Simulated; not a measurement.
# Mn2Si2Er, PBE: a self-consistent calculation at fixed positions

Program: an electronic-structure code (development build), plane waves with its own PAW datasets. The cell is a known structure type with other elements put in, at an estimated volume. It was generated, and needn't be a real material.

## Input

Lengths are in Å, energies in eV and positions fractional. Keys for the starting density, mixing and convergence are left out.

```yaml
crystal:
  lattice:
    - [0.0, 3.91196542, 0.0]
    - [3.91196542, 0.0, 0.0]
    - [1.95598271, 1.95598271, -4.78977249]
  atoms:
    - { symbol: Mn, position: [0.75, 0.25, 0.5] }
    - { symbol: Mn, position: [0.25, 0.75, 0.5] }
    - { symbol: Si, position: [0.375, 0.375, 0.25] }
    - { symbol: Si, position: [0.625, 0.625, 0.75] }
    - { symbol: Er, position: [0.0, 0.0, 0.0] }
kpoints:
  mp_grid: { grid: [5, 5, 4], shift: [0.5, 0.5, 0.5] }
magnetization:
  spin_polarized: true
scf:
  occupations: { method: fermi_dirac }
hamiltonian:
  pseudopotentials: { kind: paw }
  xc: pbe
basis:
  ecutwfc: 420
```

## Result

- Free energy: -21159.1576 eV per cell, -4231.8315 eV per atom (its zero depends on the PAW datasets)
- Energy extrapolated to zero smearing: -21159.0630 eV per cell
- Valence electrons: 60
- k-points at the start of the run: 30
- Spin: collinear
- Total spin moment of the cell: about 6.0 μB

Electrons near each atom are the smooth valence density's integral over a sphere (radii in Å: Mn 1.40, Si 1.40, Er 1.40). The spheres may overlap, only waves up to 11 Å⁻¹ are summed, and the values aren't ionic charges. The spin moments are the program's own, from other spheres that don't overlap.

| Atom | Electrons | Spin moment, μB |
|---|---|---|
| Mn 1 | 15.07 | 1.62 |
| Mn 2 | 15.07 | 1.62 |
| Si 3 | 4.05 | -0.05 |
| Si 4 | 4.05 | -0.05 |
| Er 5 | 20.02 | 2.66 |

Long-wave Fourier components of the smooth valence density, as its integral over the cell times exp(-iG·r), in electrons:

| h k l | d, Å | Re | Im |
|---|---|---|---|
| 0 0 1 | 4.790 | -7.56 | 0.00 |
| 0 1 0 | 3.622 | 13.7 | 0.00 |
| 0 1 1 | 3.622 | 13.7 | 0.00 |
| 1 0 0 | 3.622 | 13.7 | 0.00 |
| 1 0 1 | 3.622 | 13.7 | 0.00 |
| 1 1 1 | 2.766 | -4.42 | 0.00 |
| 1 -1 0 | 2.766 | -4.41 | 0.00 |
| 0 1 2 | 2.474 | 13.3 | 0.00 |
| 0 1 -1 | 2.474 | 13.3 | 0.00 |
| 1 0 2 | 2.474 | 13.3 | 0.00 |
| 1 0 -1 | 2.474 | 13.3 | 0.00 |
| 1 1 0 | 2.395 | 29.8 | 0.00 |
| 1 1 2 | 2.395 | 29.8 | 0.00 |
| 1 -1 1 | 2.395 | 29.8 | 0.00 |

This state isn't known to be the ground state. An open f shell has many self-consistent states, and a run often ends in a higher one.
